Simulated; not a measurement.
# CaMgC2S6, a composed functional: a self-consistent calculation at fixed positions

Program: an electronic-structure code (development build), plane waves with its own PAW datasets. The cell is a known structure type with other elements put in, then strained and with its atoms displaced. It was generated, and needn't be a real material.

## Input

Lengths are in Å, energies in eV and positions fractional. Keys for the starting density, mixing and convergence are left out.

```yaml
crystal:
  lattice:
    - [2.985307, 4.89289, 0.109098]
    - [-2.948069, 4.87139, 0.107581]
    - [-0.010728, -3.115902, 6.304]
  atoms:
    - { symbol: Ca, position: [0.001877, 0.997477, 3.0e-06] }
    - { symbol: Mg, position: [0.499566, 0.501816, 0.497337] }
    - { symbol: C, position: [0.240451, 0.249793, 0.738701] }
    - { symbol: C, position: [0.74902, 0.749692, 0.2674] }
    - { symbol: S, position: [0.488255, 0.970536, 0.733352] }
    - { symbol: S, position: [0.275401, 0.480224, 0.73273] }
    - { symbol: S, position: [0.976212, 0.273721, 0.73757] }
    - { symbol: S, position: [0.518109, 0.030792, 0.270274] }
    - { symbol: S, position: [0.725135, 0.509221, 0.264995] }
    - { symbol: S, position: [0.028309, 0.724588, 0.266019] }
kpoints:
  mp_grid: { grid: [4, 4, 3], shift: [0.5, 0.0, 0.5] }
magnetization:
  spin_polarized: false
scf:
  occupations: { method: gaussian, width: 0.2416 }
  lower_state_search: "off"
hamiltonian:
  pseudopotentials: { kind: paw }
  xc: { exchange: pbe, correlation: vwn5 }
basis:
  ecutwfc: 420
```

## Result

- Free energy: -9797.6780 eV per cell, -979.7678 eV per atom (its zero depends on the PAW datasets)
- Energy extrapolated to zero smearing: -9797.6776 eV per cell
- Valence electrons: 64
- k-points at the start of the run: 24
- Spin: not polarised

Electrons near each atom are the smooth valence density's integral over a sphere (radii in Å: Ca 1.40, Mg 1.40, C 1.06, S 1.32). The spheres may overlap, only waves up to 11 Å⁻¹ are summed, and the values aren't ionic charges.

| Atom | Electrons |
|---|---|
| Ca 1 | 8.43 |
| Mg 2 | 9.07 |
| C 3 | 5.45 |
| C 4 | 5.33 |
| S 5 | 6.00 |
| S 6 | 6.34 |
| S 7 | 6.28 |
| S 8 | 6.06 |
| S 9 | 6.34 |
| S 10 | 6.07 |

Long-wave Fourier components of the smooth valence density, as its integral over the cell times exp(-iG·r), in electrons:

| h k l | d, Å | Re | Im |
|---|---|---|---|
| 0 0 1 | 6.372 | -4.28 | -0.11 |
| 1 0 0 | 4.944 | -2.09 | -0.07 |
| 0 1 0 | 4.912 | -2.22 | -0.10 |
| 1 1 -1 | 4.678 | -2.00 | 0.48 |
| 1 0 -1 | 4.448 | 2.18 | -0.42 |
| 0 1 -1 | 4.426 | 2.02 | -0.37 |
| 1 1 0 | 4.425 | 2.04 | -0.03 |
| 1 0 1 | 3.524 | 25.5 | 0.19 |
| 0 1 1 | 3.512 | 25.0 | 0.10 |
| 1 1 -2 | 3.341 | 24.0 | 0.05 |
| 0 0 2 | 3.186 | -9.11 | 0.62 |
| 1 1 1 | 3.075 | 1.16 | -0.44 |
| 1 0 -2 | 3.023 | 1.06 | 0.17 |
| 0 1 -2 | 3.016 | 1.09 | 0.51 |

This state isn't known to be the ground state.
